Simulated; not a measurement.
# S2Mg4, PBEsol: a self-consistent calculation at fixed positions

Program: an electronic-structure code (development build), plane waves with its own PAW datasets. The cell is a known structure type with other elements put in, at an estimated volume. It was generated, and needn't be a real material.

## Input

Lengths are in Å, energies in eV and positions fractional. Keys for the starting density, mixing and convergence are left out.

```yaml
crystal:
  lattice:
    - [0.0, 4.077773, 4.077773]
    - [4.077773, 0.0, 4.077773]
    - [4.077773, 4.077773, 0.0]
  atoms:
    - { symbol: S, position: [0.0, 0.0, 0.0] }
    - { symbol: S, position: [0.25, 0.25, 0.25] }
    - { symbol: Mg, position: [0.625, 0.625, 0.625] }
    - { symbol: Mg, position: [0.125, 0.625, 0.625] }
    - { symbol: Mg, position: [0.625, 0.625, 0.125] }
    - { symbol: Mg, position: [0.625, 0.125, 0.625] }
kpoints:
  mp_grid: { grid: [4, 4, 4], shift: [0.0, 0.0, 0.0] }
magnetization:
  spin_polarized: false
scf:
  occupations: { method: fermi_dirac, width: 0.0199 }
  lower_state_search: "off"
hamiltonian:
  pseudopotentials: { kind: paw }
  xc: pbesol
basis:
  ecutwfc: 420
```

## Result

- Free energy: -9418.1190 eV per cell, -1569.6865 eV per atom (its zero depends on the PAW datasets)
- Energy extrapolated to zero smearing: -9418.1190 eV per cell
- Valence electrons: 52
- k-points at the start of the run: 8
- Spin: not polarised

Electrons near each atom are the smooth valence density's integral over a sphere (radii in Å: S 1.32, Mg 1.40). The spheres may overlap, only waves up to 11 Å⁻¹ are summed, and the values aren't ionic charges.

| Atom | Electrons |
|---|---|
| S 1 | 5.03 |
| S 2 | 5.03 |
| Mg 3 | 8.81 |
| Mg 4 | 8.81 |
| Mg 5 | 8.81 |
| Mg 6 | 8.81 |

Long-wave Fourier components of the smooth valence density, as its integral over the cell times exp(-iG·r), in electrons:

| h k l | d, Å | Re | Im |
|---|---|---|---|
| 0 0 1 | 4.709 | -7.38 | 7.38 |
| 0 1 0 | 4.709 | -7.38 | 7.38 |
| 1 0 0 | 4.709 | -7.38 | 7.38 |
| 1 1 1 | 4.709 | -7.38 | -7.38 |
| 0 1 -1 | 2.883 | 5.13 | 0.00 |
| 1 0 -1 | 2.883 | 5.13 | 0.00 |
| 1 1 2 | 2.883 | 5.13 | 0.00 |
| 1 2 1 | 2.883 | 5.13 | 0.00 |
| 1 -1 0 | 2.883 | 5.13 | 0.00 |
| 2 1 1 | 2.883 | 5.13 | 0.00 |
| 0 1 2 | 2.459 | 10.6 | 10.6 |
| 0 2 1 | 2.459 | 10.6 | 10.6 |
| 1 0 2 | 2.459 | 10.6 | 10.6 |
| 1 1 -1 | 2.459 | 10.6 | -10.6 |

This state isn't known to be the ground state.
